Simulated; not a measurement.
# La4Sn2Zn10, PBE: a self-consistent calculation at fixed positions

Program: an electronic-structure code (development build), plane waves with its own PAW datasets. The cell is a slab in vacuum. It was generated, and needn't be a real material.

## Input

Lengths are in Å, energies in eV and positions fractional. Keys for the starting density, mixing and convergence are left out.

```yaml
crystal:
  lattice:
    - [8.788367, 0.0, 0.0]
    - [-1.267628, 9.998372, 0.0]
    - [0.0, 0.0, 20.54832895]
  atoms:
    - { symbol: La, position: [0.536542, 0.567789, 0.58634106] }
    - { symbol: La, position: [0.688004, 0.073828, 0.56983219] }
    - { symbol: La, position: [0.034451, 0.911219, 0.48171822] }
    - { symbol: La, position: [0.077893, 0.316215, 0.57699737] }
    - { symbol: Sn, position: [0.147317, 0.636715, 0.51571032] }
    - { symbol: Sn, position: [0.915057, 0.192325, 0.44423161] }
    - { symbol: Zn, position: [0.700307, 0.823611, 0.49746875] }
    - { symbol: Zn, position: [0.459954, 0.253717, 0.51669233] }
    - { symbol: Zn, position: [0.411336, 0.02712, 0.47107232] }
    - { symbol: Zn, position: [0.622162, 0.558079, 0.43626136] }
    - { symbol: Zn, position: [0.377565, 0.836513, 0.52795026] }
    - { symbol: Zn, position: [0.753828, 0.394419, 0.51750046] }
    - { symbol: Zn, position: [0.69999, 0.011015, 0.42394788] }
    - { symbol: Zn, position: [0.356373, 0.470973, 0.44694785] }
    - { symbol: Zn, position: [0.877282, 0.583448, 0.55030986] }
    - { symbol: Zn, position: [0.217697, 0.240234, 0.41365894] }
kpoints:
  mp_grid: { grid: [2, 2, 1], shift: [0.5, 0.5, 0.0] }
magnetization:
  spin_polarized: false
scf:
  occupations: { method: fermi_dirac }
  lower_state_search: "off"
hamiltonian:
  pseudopotentials: { kind: paw }
  xc: pbe
efield:
  axis: 3
  dipole_correction: true
basis:
  ecutwfc: 420
```

## Result

- Free energy: -70232.5984 eV per cell, -4389.5374 eV per atom (its zero depends on the PAW datasets)
- Energy extrapolated to zero smearing: -70232.3369 eV per cell
- Valence electrons: 192
- k-points at the start of the run: 2
- Spin: not polarised

Electrons near each atom are the smooth valence density's integral over a sphere (radii in Å: La 1.40, Sn 1.40, Zn 1.40). The spheres may overlap, only waves up to 11 Å⁻¹ are summed, and the values aren't ionic charges.

| Atom | Electrons |
|---|---|
| La 1 | 8.15 |
| La 2 | 8.20 |
| La 3 | 8.18 |
| La 4 | 8.14 |
| Sn 5 | 12.33 |
| Sn 6 | 12.34 |
| Zn 7 | 11.23 |
| Zn 8 | 11.10 |
| Zn 9 | 11.28 |
| Zn 10 | 11.02 |
| Zn 11 | 11.24 |
| Zn 12 | 11.34 |
| Zn 13 | 11.23 |
| Zn 14 | 11.09 |
| Zn 15 | 11.40 |
| Zn 16 | 11.00 |

Long-wave Fourier components of the smooth valence density, as its integral over the cell times exp(-iG·r), in electrons:

| h k l | d, Å | Re | Im |
|---|---|---|---|
| 0 0 1 | 20.548 | -179 | -3.83 |
| 0 0 2 | 10.274 | 144 | 7.56 |
| 0 1 0 | 9.998 | -6.52 | -11.4 |
| 0 1 1 | 8.991 | -2.34 | -0.43 |
| 0 1 -1 | 8.991 | 13.5 | 17.4 |
| 1 0 0 | 8.719 | -16.6 | 12.7 |
| 1 0 1 | 8.026 | 12.5 | -10.3 |
| 1 0 -1 | 8.026 | 19.0 | -13.1 |
| 0 1 2 | 7.165 | 10.9 | 14.4 |
| 0 1 -2 | 7.165 | -17.1 | -16.3 |
| 1 -1 0 | 7.023 | 1.28 | 11.2 |
| 0 0 3 | 6.849 | -98.0 | -10.2 |
| 1 0 2 | 6.648 | -8.12 | 5.68 |
| 1 0 -2 | 6.648 | -18.8 | 11.9 |

This state isn't known to be the ground state.
